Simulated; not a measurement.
# YbSb, a composed functional: a self-consistent calculation at fixed positions

Program: an electronic-structure code (development build), plane waves with its own PAW datasets. The cell matches entry 1539153 of the Crystallography Open Database, at 0.940 times its volume per atom.

## Input

Lengths are in Å, energies in eV and positions fractional. Keys for the starting density, mixing and convergence are left out.

```yaml
crystal:
  lattice:
    - [0.0, 2.977931, 2.977931]
    - [2.977931, 0.0, 2.977931]
    - [2.977931, 2.977931, 0.0]
  atoms:
    - { symbol: Yb, position: [0.0, 0.0, 0.0] }
    - { symbol: Sb, position: [0.5, 0.5, 0.5] }
kpoints:
  mp_grid: { grid: [3, 3, 3], shift: [0, 0, 0] }
magnetization:
  spin_polarized: false
scf:
  occupations: { method: fermi_dirac }
hamiltonian:
  pseudopotentials: { kind: paw }
  xc:
    exchange: pbe
    correlation: pbe
    exx: [{ coeff: 0.352, omega: 1.179 }, { coeff: 0.034 }]
basis:
  ecutwfc: 420
```

## Result

The hybrid ran on the mesh above. Its free energy and density were then corrected to a 5×5×5 mesh, by adding the change that a PBE run showed between the two meshes.

- Free energy: -20283.9201 eV per cell, -10141.9600 eV per atom (its zero depends on the PAW datasets)
- Valence electrons: 39
- k-points at the start of the run: 4
- Spin: not polarised

Electrons near each atom are the smooth valence density's integral over a sphere (radii in Å: Yb 1.40, Sb 1.40). The spheres may overlap, only waves up to 11 Å⁻¹ are summed, and the values aren't ionic charges.

| Atom | Electrons |
|---|---|
| Yb 1 | 22.20 |
| Sb 2 | 13.33 |

Long-wave Fourier components of the smooth valence density, as its integral over the cell times exp(-iG·r), in electrons:

| h k l | d, Å | Re | Im |
|---|---|---|---|
| 0 0 1 | 3.439 | 7.82 | 0.00 |
| 0 1 0 | 3.439 | 7.82 | 0.00 |
| 1 0 0 | 3.439 | 7.82 | 0.00 |
| 1 1 1 | 3.439 | 7.82 | 0.00 |
| 0 1 1 | 2.978 | 25.2 | 0.00 |
| 1 0 1 | 2.978 | 25.2 | 0.00 |
| 1 1 0 | 2.978 | 25.2 | 0.00 |
| 0 1 -1 | 2.106 | 18.8 | 0.00 |
| 1 0 -1 | 2.106 | 18.8 | 0.00 |
| 1 1 2 | 2.106 | 18.8 | 0.00 |
| 1 2 1 | 2.106 | 18.8 | 0.00 |
| 1 -1 0 | 2.106 | 18.8 | 0.00 |
| 2 1 1 | 2.106 | 18.8 | 0.00 |
| 0 1 2 | 1.796 | 5.50 | 0.00 |

This state isn't known to be the ground state.
